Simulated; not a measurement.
# Cs2TiCl6Nb, PBE +U: a self-consistent calculation at fixed positions

Program: an electronic-structure code (development build), plane waves with its own PAW datasets. The cell is a known structure type with other elements put in, at an estimated volume. It was generated, and needn't be a real material.

## Input

Lengths are in Å, energies in eV and positions fractional. Keys for the starting density, mixing and convergence are left out.

```yaml
crystal:
  lattice:
    - [0.0, 5.13903681, 5.13903681]
    - [5.13903681, 0.0, 5.13903681]
    - [5.13903681, 5.13903681, 0.0]
  atoms:
    - { symbol: Cs, position: [0.75, 0.75, 0.75] }
    - { symbol: Cs, position: [0.25, 0.25, 0.25] }
    - { symbol: Ti, position: [0.0, 0.0, 0.0], spin: 1.0 }
    - { symbol: Cl, position: [0.7696, 0.7696, 0.2304] }
    - { symbol: Cl, position: [0.2304, 0.2304, 0.7696] }
    - { symbol: Cl, position: [0.2304, 0.7696, 0.7696] }
    - { symbol: Cl, position: [0.7696, 0.2304, 0.2304] }
    - { symbol: Cl, position: [0.7696, 0.2304, 0.7696] }
    - { symbol: Cl, position: [0.2304, 0.7696, 0.2304] }
    - { symbol: Nb, position: [0.5, 0.5, 0.5], spin: -1.0 }
kpoints:
  mp_grid: { grid: [3, 3, 3], shift: [0.0, 0.0, 0.0] }
magnetization:
  spin_polarized: true
scf:
  occupations: { method: methfessel_paxton, width: 0.2282 }
hamiltonian:
  pseudopotentials: { kind: paw }
  xc: pbe
  hubbard:
    projectors: all-electron-ortho-atomic
    sites:
      - { species: Nb, l: d, u_eff: 0.51 }
      - { species: Ti, l: d, u_eff: 5.71 }
    double_counting: amf
basis:
  ecutwfc: 420
```

## Result

- Free energy: -24886.6134 eV per cell, -2488.6613 eV per atom (its zero depends on the PAW datasets)
- Energy extrapolated to zero smearing: -24886.6134 eV per cell
- Valence electrons: 85
- k-points at the start of the run: 14 (the crystal's symmetry wasn't imposed)
- Spin: collinear
- Total spin moment of the cell: about -3.0 μB

Electrons near each atom are the smooth valence density's integral over a sphere (radii in Å: Cs 1.40, Ti 1.40, Cl 1.28, Nb 1.40). The spheres may overlap, only waves up to 11 Å⁻¹ are summed, and the values aren't ionic charges. The spin moments are the program's own, from other spheres that don't overlap.

| Atom | Electrons | Spin moment, μB |
|---|---|---|
| Cs 1 | 6.69 | 0.00 |
| Cs 2 | 6.69 | 0.00 |
| Ti 3 | 11.24 | -0.01 |
| Cl 4 | 6.29 | -0.01 |
| Cl 5 | 6.29 | -0.01 |
| Cl 6 | 6.29 | -0.02 |
| Cl 7 | 6.29 | -0.02 |
| Cl 8 | 6.29 | -0.02 |
| Cl 9 | 6.29 | -0.02 |
| Nb 10 | 10.96 | -2.06 |

Long-wave Fourier components of the smooth valence density, as its integral over the cell times exp(-iG·r), in electrons:

| h k l | d, Å | Re | Im |
|---|---|---|---|
| 0 0 1 | 5.934 | 4.01 | 0.00 |
| 0 1 0 | 5.934 | 4.03 | 0.00 |
| 1 0 0 | 5.934 | 4.01 | 0.00 |
| 1 1 1 | 5.934 | 4.01 | 0.00 |
| 0 1 1 | 5.139 | 19.4 | 0.00 |
| 1 0 1 | 5.139 | 19.4 | 0.00 |
| 1 1 0 | 5.139 | 19.4 | 0.00 |
| 0 1 -1 | 3.634 | 16.3 | 0.00 |
| 1 0 -1 | 3.634 | 16.2 | 0.00 |
| 1 1 2 | 3.634 | 16.2 | 0.00 |
| 1 2 1 | 3.634 | 16.3 | 0.00 |
| 1 -1 0 | 3.634 | 16.3 | 0.00 |
| 2 1 1 | 3.634 | 16.2 | 0.00 |
| 0 1 2 | 3.099 | -0.39 | 0.00 |

This state isn't known to be the ground state.
